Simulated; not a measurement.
# NaSr2ScO6, PBE: a self-consistent calculation at fixed positions

Program: an electronic-structure code (development build), plane waves with its own PAW datasets. The cell is a known structure type with other elements put in, at an estimated volume. It was generated, and needn't be a real material.

## Input

Lengths are in Å, energies in eV and positions fractional. Keys for the starting density, mixing and convergence are left out.

```yaml
crystal:
  lattice:
    - [0.0, 4.12468, 4.12468]
    - [4.12468, 0.0, 4.12468]
    - [4.12468, 4.12468, 0.0]
  atoms:
    - { symbol: Na, position: [0.5, 0.5, 0.5] }
    - { symbol: Sr, position: [0.25, 0.25, 0.25] }
    - { symbol: Sr, position: [0.75, 0.75, 0.75] }
    - { symbol: Sc, position: [0.0, 0.0, 0.0] }
    - { symbol: O, position: [0.776, 0.224, 0.224] }
    - { symbol: O, position: [0.224, 0.776, 0.224] }
    - { symbol: O, position: [0.224, 0.776, 0.776] }
    - { symbol: O, position: [0.776, 0.224, 0.776] }
    - { symbol: O, position: [0.224, 0.224, 0.776] }
    - { symbol: O, position: [0.776, 0.776, 0.224] }
kpoints:
  mp_grid: { grid: [4, 4, 4], shift: [0.0, 0.0, 0.0] }
magnetization:
  spin_polarized: false
scf:
  occupations: { method: fermi_dirac }
  lower_state_search: "off"
hamiltonian:
  pseudopotentials: { kind: paw }
  xc: pbe
basis:
  ecutwfc: 420
```

## Result

- Free energy: -14115.9807 eV per cell, -1411.5981 eV per atom (its zero depends on the PAW datasets)
- Energy extrapolated to zero smearing: -14115.7414 eV per cell
- Valence electrons: 76
- k-points at the start of the run: 8
- Spin: not polarised

Electrons near each atom are the smooth valence density's integral over a sphere (radii in Å: Na 1.40, Sr 1.40, Sc 1.40, O 0.95). The spheres may overlap, only waves up to 11 Å⁻¹ are summed, and the values aren't ionic charges.

| Atom | Electrons |
|---|---|
| Na 1 | 8.67 |
| Sr 2 | 7.93 |
| Sr 3 | 7.93 |
| Sc 4 | 12.29 |
| O 5 | 5.56 |
| O 6 | 5.56 |
| O 7 | 5.56 |
| O 8 | 5.56 |
| O 9 | 5.56 |
| O 10 | 5.56 |

Long-wave Fourier components of the smooth valence density, as its integral over the cell times exp(-iG·r), in electrons:

| h k l | d, Å | Re | Im |
|---|---|---|---|
| 0 0 1 | 4.763 | 6.04 | 0.00 |
| 0 1 0 | 4.763 | 6.04 | 0.00 |
| 1 0 0 | 4.763 | 6.04 | 0.00 |
| 1 1 1 | 4.763 | 6.04 | 0.00 |
| 0 1 1 | 4.125 | 13.9 | 0.00 |
| 1 0 1 | 4.125 | 13.9 | 0.00 |
| 1 1 0 | 4.125 | 13.9 | 0.00 |
| 0 1 -1 | 2.917 | 13.9 | 0.00 |
| 1 0 -1 | 2.917 | 13.9 | 0.00 |
| 1 1 2 | 2.917 | 13.9 | 0.00 |
| 1 -1 0 | 2.917 | 13.9 | 0.00 |
| 1 2 1 | 2.917 | 13.9 | 0.00 |
| 2 1 1 | 2.917 | 13.9 | 0.00 |
| 0 1 2 | 2.487 | -1.87 | 0.00 |

This state isn't known to be the ground state.
